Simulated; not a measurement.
# F4Cs2Ag, PBE: a self-consistent calculation at fixed positions

Program: an electronic-structure code (development build), plane waves with its own PAW datasets. The cell matches entry 1509284 of the Crystallography Open Database, at 0.976 times its volume per atom.

## Input

Lengths are in Å, energies in eV and positions fractional. Keys for the starting density, mixing and convergence are left out.

```yaml
crystal:
  lattice:
    - [0.0, 4.544494, 0.0]
    - [4.544494, 0.0, 0.0]
    - [2.272247, 2.272247, -7.039451]
  atoms:
    - { symbol: F, position: [0.15, 0.15, 0.7] }
    - { symbol: F, position: [0.85, 0.85, 0.3] }
    - { symbol: Cs, position: [0.36, 0.36, 0.28] }
    - { symbol: Cs, position: [0.64, 0.64, 0.72] }
    - { symbol: F, position: [0.5, 0.0, 0.0] }
    - { symbol: F, position: [0.0, 0.5, 0.0] }
    - { symbol: Ag, position: [0.0, 0.0, 0.0] }
kpoints:
  mp_grid: { grid: [4, 4, 3], shift: [0.0, 0.0, 0.0] }
magnetization:
  spin_polarized: false
scf:
  occupations: { method: fermi_dirac }
  lower_state_search: "off"
hamiltonian:
  pseudopotentials: { kind: paw }
  xc: pbe
basis:
  ecutwfc: 420
```

## Result

- Free energy: -22169.0332 eV per cell, -3167.0047 eV per atom (its zero depends on the PAW datasets)
- Energy extrapolated to zero smearing: -22169.0033 eV per cell
- Valence electrons: 65
- k-points at the start of the run: 17
- Spin: not polarised

Electrons near each atom are the smooth valence density's integral over a sphere (radii in Å: F 0.96, Cs 1.40, Ag 1.40). The spheres may overlap, only waves up to 11 Å⁻¹ are summed, and the values aren't ionic charges.

| Atom | Electrons |
|---|---|
| F 1 | 6.66 |
| F 2 | 6.66 |
| Cs 3 | 6.71 |
| Cs 4 | 6.71 |
| F 5 | 6.66 |
| F 6 | 6.66 |
| Ag 7 | 17.96 |

Long-wave Fourier components of the smooth valence density, as its integral over the cell times exp(-iG·r), in electrons:

| h k l | d, Å | Re | Im |
|---|---|---|---|
| 0 0 1 | 7.040 | 24.1 | 0.00 |
| 0 1 0 | 4.325 | 16.2 | 0.00 |
| 0 1 1 | 4.325 | 16.2 | 0.00 |
| 1 0 0 | 4.325 | 16.2 | 0.00 |
| 1 0 1 | 4.325 | 16.2 | 0.00 |
| 0 0 2 | 3.520 | 8.64 | 0.00 |
| 0 1 2 | 3.265 | 8.46 | 0.00 |
| 0 1 -1 | 3.265 | 8.46 | 0.00 |
| 1 0 2 | 3.265 | 8.46 | 0.00 |
| 1 0 -1 | 3.265 | 8.46 | 0.00 |
| 1 1 1 | 3.213 | 20.0 | 0.00 |
| 1 -1 0 | 3.213 | 20.0 | 0.00 |
| 1 1 0 | 2.923 | -3.04 | 0.00 |
| 1 1 2 | 2.923 | -3.04 | 0.00 |

This state isn't known to be the ground state.
